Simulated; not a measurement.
# SnMn3N, a composed functional: a self-consistent calculation at fixed positions

Program: an electronic-structure code (development build), plane waves with its own PAW datasets. The cell is strained, with displaced atoms. It was generated, and needn't be a real material.

## Input

Lengths are in Å, energies in eV and positions fractional. Keys for the starting density, mixing and convergence are left out.

```yaml
crystal:
  lattice:
    - [3.983578, -0.067806, -0.024824]
    - [-0.067806, 3.834774, 0.028232]
    - [-0.024824, 0.028232, 3.962442]
  atoms:
    - { symbol: Sn, position: [0.97703, 0.037257, 0.016343] }
    - { symbol: Mn, position: [0.984018, 0.555036, 0.515829], spin: 4.5 }
    - { symbol: Mn, position: [0.573385, 0.967912, 0.48485], spin: 4.5 }
    - { symbol: Mn, position: [0.484412, 0.456037, 0.995351], spin: 4.5 }
    - { symbol: "N", position: [0.478579, 0.519435, 0.488991] }
kpoints:
  mp_grid: { grid: [3, 3, 3], shift: [0, 0, 0] }
magnetization:
  spin_polarized: true
scf:
  occupations: { method: fermi_dirac }
hamiltonian:
  pseudopotentials: { kind: paw }
  xc: { preset: r2scan0, exx: 0.169 }
basis:
  ecutwfc: 500
```

## Result

The hybrid ran on the mesh above. Its free energy and density were then corrected to a 5×5×5 mesh, by adding the change that an r2SCAN run showed between the two meshes.

- Free energy: -18131.3421 eV per cell, -3626.2684 eV per atom (its zero depends on the PAW datasets)
- Valence electrons: 64
- k-points at the start of the run: 14
- Spin: collinear
- Total spin moment of the cell: about 2.5 μB

Electrons near each atom are the smooth valence density's integral over a sphere (radii in Å: Sn 1.40, Mn 1.40, N 1.02). The spheres may overlap, only waves up to 11 Å⁻¹ are summed, and the values aren't ionic charges. The spin moments are the program's own, from other spheres that don't overlap.

| Atom | Electrons | Spin moment, μB |
|---|---|---|
| Sn 1 | 12.78 | -0.06 |
| Mn 2 | 15.02 | 3.12 |
| Mn 3 | 15.45 | 2.55 |
| Mn 4 | 14.90 | -3.33 |
| N 5 | 5.27 | -0.06 |

Long-wave Fourier components of the smooth valence density, as its integral over the cell times exp(-iG·r), in electrons:

| h k l | d, Å | Re | Im |
|---|---|---|---|
| 1 0 0 | 3.982 | -4.71 | 6.34 |
| 0 0 1 | 3.962 | -5.95 | -0.91 |
| 0 1 0 | 3.833 | -5.14 | 1.38 |
| 1 0 -1 | 2.826 | -0.59 | -5.97 |
| 1 -1 0 | 2.810 | 3.33 | 3.78 |
| 1 0 1 | 2.792 | 0.27 | -3.92 |
| 0 1 1 | 2.774 | 0.40 | -12.9 |
| 0 1 -1 | 2.735 | 0.79 | -7.50 |
| 1 1 0 | 2.715 | 0.64 | 7.90 |
| 1 -1 -1 | 2.313 | 24.9 | -0.86 |
| 1 -1 1 | 2.272 | 26.9 | -2.12 |
| 1 1 1 | 2.241 | 27.3 | -2.33 |
| 1 1 -1 | 2.238 | 27.5 | -1.12 |
| 2 0 0 | 1.991 | 26.1 | -0.90 |

This state isn't known to be the ground state.
